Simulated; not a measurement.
# SiSb, a composed functional: a self-consistent calculation at fixed positions

Program: an electronic-structure code (development build), plane waves with its own PAW datasets. The cell is a known structure type with other elements put in, then strained and with its atoms displaced. It was generated, and needn't be a real material.

## Input

Lengths are in Å, energies in eV and positions fractional. Keys for the starting density, mixing and convergence are left out.

```yaml
crystal:
  lattice:
    - [-0.14844, 3.019295, 2.928627]
    - [3.027446, -0.08972, 2.869907]
    - [2.927923, 2.861052, 0.009804]
  atoms:
    - { symbol: Si, position: [0.983837, 0.994143, 0.006851] }
    - { symbol: Sb, position: [0.195068, 0.226152, 0.305621] }
kpoints:
  mp_grid: { grid: [3, 3, 3], shift: [0, 0, 0] }
magnetization:
  spin_polarized: false
scf:
  occupations: { method: fermi_dirac }
hamiltonian:
  pseudopotentials: { kind: paw }
  xc:
    exchange: pbe
    correlation: pbe
    exx: [{ coeff: 0.259, omega: 1.031 }, { coeff: 0.074 }]
basis:
  ecutwfc: 420
```

## Result

The hybrid ran on the mesh above. Its free energy and density were then corrected to a 5×5×5 mesh, by adding the change that a PBE run showed between the two meshes.

- Free energy: -7122.9723 eV per cell, -3561.4862 eV per atom (its zero depends on the PAW datasets)
- Valence electrons: 19
- k-points at the start of the run: 14
- Spin: not polarised

Electrons near each atom are the smooth valence density's integral over a sphere (radii in Å: Si 1.40, Sb 1.40). The spheres may overlap, only waves up to 11 Å⁻¹ are summed, and the values aren't ionic charges.

| Atom | Electrons |
|---|---|
| Si 1 | 3.43 |
| Sb 2 | 13.31 |

Long-wave Fourier components of the smooth valence density, as its integral over the cell times exp(-iG·r), in electrons:

| h k l | d, Å | Re | Im |
|---|---|---|---|
| 1 0 0 | 3.572 | 4.99 | -9.33 |
| 0 1 0 | 3.478 | 2.99 | -9.74 |
| 1 1 1 | 3.350 | 0.00 | 9.70 |
| 0 0 1 | 3.333 | -1.91 | -9.10 |
| 0 1 1 | 3.044 | -7.70 | 1.79 |
| 1 0 1 | 2.977 | -7.79 | 0.11 |
| 1 1 0 | 2.893 | -6.65 | -3.95 |
| 1 -1 0 | 2.221 | 6.77 | 1.31 |
| 1 0 -1 | 2.113 | 4.93 | 4.02 |
| 2 1 1 | 2.099 | 5.57 | 2.94 |
| 1 2 1 | 2.082 | 5.99 | 1.80 |
| 0 1 -1 | 2.052 | 5.35 | 2.88 |
| 1 1 2 | 2.046 | 5.91 | -1.20 |
| 1 -1 -1 | 1.878 | -2.87 | 4.56 |

This state isn't known to be the ground state.
